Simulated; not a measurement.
# Os4Th2, PBE: a self-consistent calculation at fixed positions

Program: an electronic-structure code (development build), plane waves with its own PAW datasets. The cell is a crystal's, with a point defect. It was generated, and needn't be a real material.

## Input

Lengths are in Å, energies in eV and positions fractional. Keys for the starting density, mixing and convergence are left out.

```yaml
crystal:
  lattice:
    - [0.065974, 3.883306, 3.943291]
    - [3.961569, 0.029897, 3.979368]
    - [3.893546, 3.85136, 0.097921]
  atoms:
    - { symbol: Os, position: [0.611528, 0.643989, 0.640273] }
    - { symbol: Th, position: [0.129857, 0.60865, 0.618949] }
    - { symbol: Os, position: [0.626875, 0.631712, 0.1233] }
    - { symbol: Os, position: [0.631112, 0.131821, 0.639148] }
    - { symbol: Os, position: [0.980991, 0.003543, 0.994007] }
    - { symbol: Th, position: [0.275926, 0.270009, 0.219861] }
kpoints:
  mp_grid: { grid: [4, 4, 4], shift: [0.0, 0.5, 0.0] }
magnetization:
  spin_polarized: false
scf:
  occupations: { method: gaussian, width: 0.0321 }
  lower_state_search: "off"
hamiltonian:
  pseudopotentials: { kind: paw }
  xc: pbe
basis:
  ecutwfc: 420
```

## Result

- Free energy: -72002.4105 eV per cell, -12000.4017 eV per atom (its zero depends on the PAW datasets)
- Energy extrapolated to zero smearing: -72002.4075 eV per cell
- Valence electrons: 88
- k-points at the start of the run: 32
- Spin: not polarised

Electrons near each atom are the smooth valence density's integral over a sphere (radii in Å: Os 1.40, Th 1.40). The spheres may overlap, only waves up to 11 Å⁻¹ are summed, and the values aren't ionic charges.

| Atom | Electrons |
|---|---|
| Os 1 | 14.96 |
| Th 2 | 9.20 |
| Os 3 | 15.02 |
| Os 4 | 14.98 |
| Os 5 | 14.46 |
| Th 6 | 8.71 |

Long-wave Fourier components of the smooth valence density, as its integral over the cell times exp(-iG·r), in electrons:

| h k l | d, Å | Re | Im |
|---|---|---|---|
| 1 1 1 | 4.561 | -0.97 | -4.86 |
| 0 1 0 | 4.514 | -1.78 | 6.93 |
| 1 0 0 | 4.460 | -10.4 | 15.0 |
| 0 0 1 | 4.412 | 1.50 | 8.70 |
| 1 1 0 | 3.910 | 5.04 | -2.43 |
| 0 1 1 | 3.893 | 5.66 | 5.25 |
| 1 0 1 | 3.852 | 3.66 | -3.56 |
| 1 2 1 | 2.807 | 6.83 | 4.15 |
| 2 1 1 | 2.766 | 16.0 | -0.79 |
| 1 -1 0 | 2.739 | 16.1 | 3.29 |
| 1 1 2 | 2.737 | 5.96 | 2.19 |
| 0 1 -1 | 2.723 | 5.96 | -1.38 |
| 1 0 -1 | 2.713 | 15.8 | 1.85 |
| 2 2 1 | 2.387 | 10.7 | -7.75 |

This state isn't known to be the ground state.
